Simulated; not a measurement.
# Mn, a composed functional: a self-consistent calculation at fixed positions

Program: an electronic-structure code (development build), plane waves with its own PAW datasets. The system is an isolated atom, molecule or cluster in a periodic box.

## Input

Lengths are in Å, energies in eV and positions fractional. Keys for the starting density, mixing and convergence are left out.

```yaml
crystal:
  lattice:
    - [10.885211, 0.0, 0.0]
    - [0.0, 11.415913, 0.0]
    - [0.0, 0.0, 11.272606]
  atoms:
    - { symbol: Mn, position: [0.5, 0.5, 0.5], spin: 5.0 }
kpoints:
  mp_grid: { grid: [1, 1, 1], shift: [0, 0, 0] }
magnetization:
  spin_polarized: true
scf:
  occupations: { method: fermi_dirac, width: 0.0678 }
hamiltonian:
  pseudopotentials: { kind: paw }
  xc:
    exchange: pbe
    correlation: pbe
    exx: { coeff: 0.245, omega: 0.207 }
basis:
  ecutwfc: 420
```

## Result

- Free energy: -3895.5075 eV per cell, -3895.5075 eV per atom (its zero depends on the PAW datasets)
- Energy extrapolated to zero smearing: -3895.5075 eV per cell
- Valence electrons: 15
- k-points at the start of the run: 1
- Spin: collinear
- Total spin moment of the cell: about 5.0 μB

Electrons near each atom are the smooth valence density's integral over a sphere (radii in Å: Mn 1.40). The spheres may overlap, only waves up to 11 Å⁻¹ are summed, and the values aren't ionic charges. The spin moments are the program's own, from other spheres that don't overlap.

| Atom | Electrons | Spin moment, μB |
|---|---|---|
| Mn 1 | 13.53 | 5.00 |

Long-wave Fourier components of the smooth valence density, as its integral over the cell times exp(-iG·r), in electrons:

| h k l | d, Å | Re | Im |
|---|---|---|---|
| 0 1 0 | 11.416 | -14.5 | 0.00 |
| 0 0 1 | 11.273 | -14.4 | 0.00 |
| 1 0 0 | 10.885 | -14.4 | 0.00 |
| 0 1 1 | 8.021 | 14.0 | 0.00 |
| 0 1 -1 | 8.021 | 14.0 | 0.00 |
| 1 1 0 | 7.878 | 13.9 | 0.00 |
| 1 -1 0 | 7.878 | 13.9 | 0.00 |
| 1 0 1 | 7.830 | 13.9 | 0.00 |
| 1 0 -1 | 7.830 | 13.9 | 0.00 |
| 1 1 1 | 6.457 | -13.5 | 0.00 |
| 1 1 -1 | 6.457 | -13.5 | 0.00 |
| 1 -1 1 | 6.457 | -13.5 | 0.00 |
| 1 -1 -1 | 6.457 | -13.5 | 0.00 |
| 0 2 0 | 5.708 | 13.1 | 0.00 |

This state isn't known to be the ground state.
